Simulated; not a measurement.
# CuDy, PBE: a self-consistent calculation at fixed positions

Program: an electronic-structure code (development build), plane waves with its own PAW datasets. The cell is a known structure type with other elements put in, at an estimated volume. It was generated, and needn't be a real material.

## Input

Lengths are in Å, energies in eV and positions fractional. Keys for the starting density, mixing and convergence are left out.

```yaml
crystal:
  lattice:
    - [3.41036257, 0.0, 0.0]
    - [0.0, 3.41036257, 0.0]
    - [0.0, 0.0, 3.41036257]
  atoms:
    - { symbol: Cu, position: [0.0, 0.0, 0.0], spin: 1.0 }
    - { symbol: Dy, position: [0.5, 0.5, 0.5], spin: 5.0 }
kpoints:
  mp_grid: { grid: [5, 5, 5], shift: [0.0, 0.0, 0.0] }
magnetization:
  spin_polarized: true
scf:
  occupations: { method: tetrahedron }
hamiltonian:
  pseudopotentials: { kind: paw }
  xc: pbe
basis:
  ecutwfc: 420
```

## Result

- Free energy: -17230.8966 eV per cell, -8615.4483 eV per atom (its zero depends on the PAW datasets)
- Valence electrons: 39
- k-points at the start of the run: 63 (the crystal's symmetry wasn't imposed)
- Spin: collinear
- Total spin moment of the cell: about 4.8 μB

Electrons near each atom are the smooth valence density's integral over a sphere (radii in Å: Cu 1.40, Dy 1.40). The spheres may overlap, only waves up to 11 Å⁻¹ are summed, and the values aren't ionic charges. The spin moments are the program's own, from other spheres that don't overlap.

| Atom | Electrons | Spin moment, μB |
|---|---|---|
| Cu 1 | 18.52 | 0.03 |
| Dy 2 | 17.80 | 4.69 |

Long-wave Fourier components of the smooth valence density, as its integral over the cell times exp(-iG·r), in electrons:

| h k l | d, Å | Re | Im |
|---|---|---|---|
| 0 0 1 | 3.410 | 1.71 | 0.00 |
| 0 1 0 | 3.410 | 1.71 | 0.00 |
| 1 0 0 | 3.410 | 1.71 | 0.00 |
| 0 1 1 | 2.412 | 23.4 | 0.00 |
| 0 1 -1 | 2.412 | 23.4 | 0.00 |
| 1 0 1 | 2.412 | 23.4 | 0.00 |
| 1 0 -1 | 2.412 | 23.4 | 0.00 |
| 1 1 0 | 2.412 | 23.4 | 0.00 |
| 1 -1 0 | 2.412 | 23.4 | 0.00 |
| 1 1 1 | 1.969 | 2.62 | 0.00 |
| 1 1 -1 | 1.969 | 2.64 | 0.00 |
| 1 -1 1 | 1.969 | 2.64 | 0.00 |
| 1 -1 -1 | 1.969 | 2.64 | 0.00 |
| 0 0 2 | 1.705 | 16.7 | 0.00 |

This state isn't known to be the ground state. An open f shell has many self-consistent states, and a run often ends in a higher one.
